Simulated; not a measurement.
# NaCrS2, a composed functional: a self-consistent calculation at fixed positions

Program: an electronic-structure code (development build), plane waves with its own PAW datasets. The cell matches entry 9012108 of the Crystallography Open Database, at 1.027 times its volume per atom.

## Input

Lengths are in Å, energies in eV and positions fractional. Keys for the starting density, mixing and convergence are left out.

```yaml
crystal:
  lattice:
    - [1.79383189, 1.0356717, 6.51229428]
    - [-1.79383189, 1.0356717, 6.51229428]
    - [0.0, -2.0713434, 6.51229428]
  atoms:
    - { symbol: Na, position: [0.5, 0.5, 0.5], spin: 0.0 }
    - { symbol: Cr, position: [0.0, 0.0, 0.0], spin: 3.0 }
    - { symbol: S, position: [0.2667, 0.2667, 0.2667], spin: 0.0 }
    - { symbol: S, position: [0.7333, 0.7333, 0.7333], spin: 0.0 }
kpoints:
  mp_grid: { grid: [4, 4, 4], shift: [0, 0, 0] }
magnetization:
  spin_polarized: true
scf:
  occupations: { method: fermi_dirac }
hamiltonian:
  pseudopotentials: { kind: paw }
  xc: { preset: r2scan0, exx: 0.109 }
basis:
  ecutwfc: 500
```

## Result

The hybrid ran on the mesh above. Its free energy and density were then corrected to a 6×6×6 mesh, by adding the change that an r2SCAN run showed between the two meshes.

- Free energy: -6687.1183 eV per cell, -1671.7796 eV per atom (its zero depends on the PAW datasets)
- Valence electrons: 35
- k-points at the start of the run: 13
- Spin: collinear
- Total spin moment of the cell: about 3.0 μB

Electrons near each atom are the smooth valence density's integral over a sphere (radii in Å: Na 1.40, Cr 1.40, S 1.32). The spheres may overlap, only waves up to 11 Å⁻¹ are summed, and the values aren't ionic charges. The spin moments are the program's own, from other spheres that don't overlap.

| Atom | Electrons | Spin moment, μB |
|---|---|---|
| Na 1 | 8.29 | 0.00 |
| Cr 2 | 13.23 | 2.88 |
| S 3 | 5.46 | -0.08 |
| S 4 | 5.46 | -0.08 |

Long-wave Fourier components of the smooth valence density, as its integral over the cell times exp(-iG·r), in electrons:

| h k l | d, Å | Re | Im |
|---|---|---|---|
| 1 1 1 | 6.512 | 7.54 | 0.00 |
| 2 2 2 | 3.256 | 11.7 | 0.00 |
| 0 1 0 | 3.068 | 2.15 | 0.00 |
| 0 0 1 | 3.068 | 2.15 | 0.00 |
| 1 0 0 | 3.068 | 2.15 | 0.00 |
| 0 1 1 | 2.961 | 10.7 | 0.00 |
| 1 0 1 | 2.961 | 10.7 | 0.00 |
| 1 1 0 | 2.961 | 10.7 | 0.00 |
| 1 2 1 | 2.622 | 18.4 | 0.00 |
| 1 1 2 | 2.622 | 18.4 | 0.00 |
| 2 1 1 | 2.622 | 18.4 | 0.00 |
| 1 2 2 | 2.432 | 0.26 | 0.00 |
| 2 1 2 | 2.432 | 0.26 | 0.00 |
| 2 2 1 | 2.432 | 0.26 | 0.00 |

This state isn't known to be the ground state. A hybrid can settle in a wrong state on a partly filled d or f shell, so these values are doubtful.
